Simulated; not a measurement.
# BiNaF6, PBE: a self-consistent calculation at fixed positions

Program: an electronic-structure code (development build), plane waves with its own PAW datasets. The cell is a slab in vacuum. It was generated, and needn't be a real material.

## Input

Lengths are in Å, energies in eV and positions fractional. Keys for the starting density, mixing and convergence are left out.

```yaml
crystal:
  lattice:
    - [5.494905, 0.0, 0.0]
    - [-2.834109, -4.885016, 0.0]
    - [0.0, 0.0, 21.11311072]
  atoms:
    - { symbol: Bi, position: [0.022017, 0.991738, 0.40259345] }
    - { symbol: Na, position: [0.707605, 0.326301, 0.51676433] }
    - { symbol: F, position: [0.066821, 0.304825, 0.45418541] }
    - { symbol: F, position: [0.262199, 0.877459, 0.46965139] }
    - { symbol: F, position: [0.691208, 0.695882, 0.45961862] }
    - { symbol: F, position: [0.247675, 0.250363, 0.59435815] }
    - { symbol: F, position: [0.129626, 0.721379, 0.59740655] }
    - { symbol: F, position: [0.67615, 0.902208, 0.5872526] }
kpoints:
  mp_grid: { grid: [4, 4, 1], shift: [0.0, 0.0, 0.0] }
magnetization:
  spin_polarized: false
scf:
  occupations: { method: gaussian, width: 0.0159 }
  lower_state_search: "off"
hamiltonian:
  pseudopotentials: { kind: paw }
  xc: pbe
efield:
  axis: 3
  dipole_correction: true
basis:
  ecutwfc: 420
```

## Result

- Free energy: -18724.7748 eV per cell, -2340.5968 eV per atom (its zero depends on the PAW datasets)
- Energy extrapolated to zero smearing: -18724.7719 eV per cell
- Valence electrons: 66
- k-points at the start of the run: 10
- Spin: not polarised

Electrons near each atom are the smooth valence density's integral over a sphere (radii in Å: Bi 1.40, Na 1.40, F 0.96). The spheres may overlap, only waves up to 11 Å⁻¹ are summed, and the values aren't ionic charges.

| Atom | Electrons |
|---|---|
| Bi 1 | 12.77 |
| Na 2 | 8.11 |
| F 3 | 6.68 |
| F 4 | 6.57 |
| F 5 | 6.62 |
| F 6 | 6.35 |
| F 7 | 6.33 |
| F 8 | 6.35 |

Long-wave Fourier components of the smooth valence density, as its integral over the cell times exp(-iG·r), in electrons:

| h k l | d, Å | Re | Im |
|---|---|---|---|
| 0 0 1 | 21.113 | -58.6 | -0.72 |
| 0 0 2 | 10.557 | 39.4 | 1.72 |
| 0 0 3 | 7.038 | -15.8 | -3.46 |
| 0 0 4 | 5.278 | -4.35 | 6.37 |
| 0 1 0 | 4.885 | 12.0 | 1.99 |
| 1 -1 0 | 4.825 | 9.35 | -1.93 |
| 0 1 1 | 4.759 | -9.57 | -5.64 |
| 0 1 -1 | 4.759 | -9.13 | 3.07 |
| 1 0 0 | 4.753 | 13.4 | -2.55 |
| 1 -1 1 | 4.704 | -7.83 | -4.58 |
| 1 -1 -1 | 4.704 | -5.94 | 8.61 |
| 1 0 1 | 4.637 | -9.69 | -5.12 |
| 1 0 -1 | 4.637 | -11.9 | 7.45 |
| 0 1 2 | 4.433 | 2.61 | 6.12 |

This state isn't known to be the ground state.
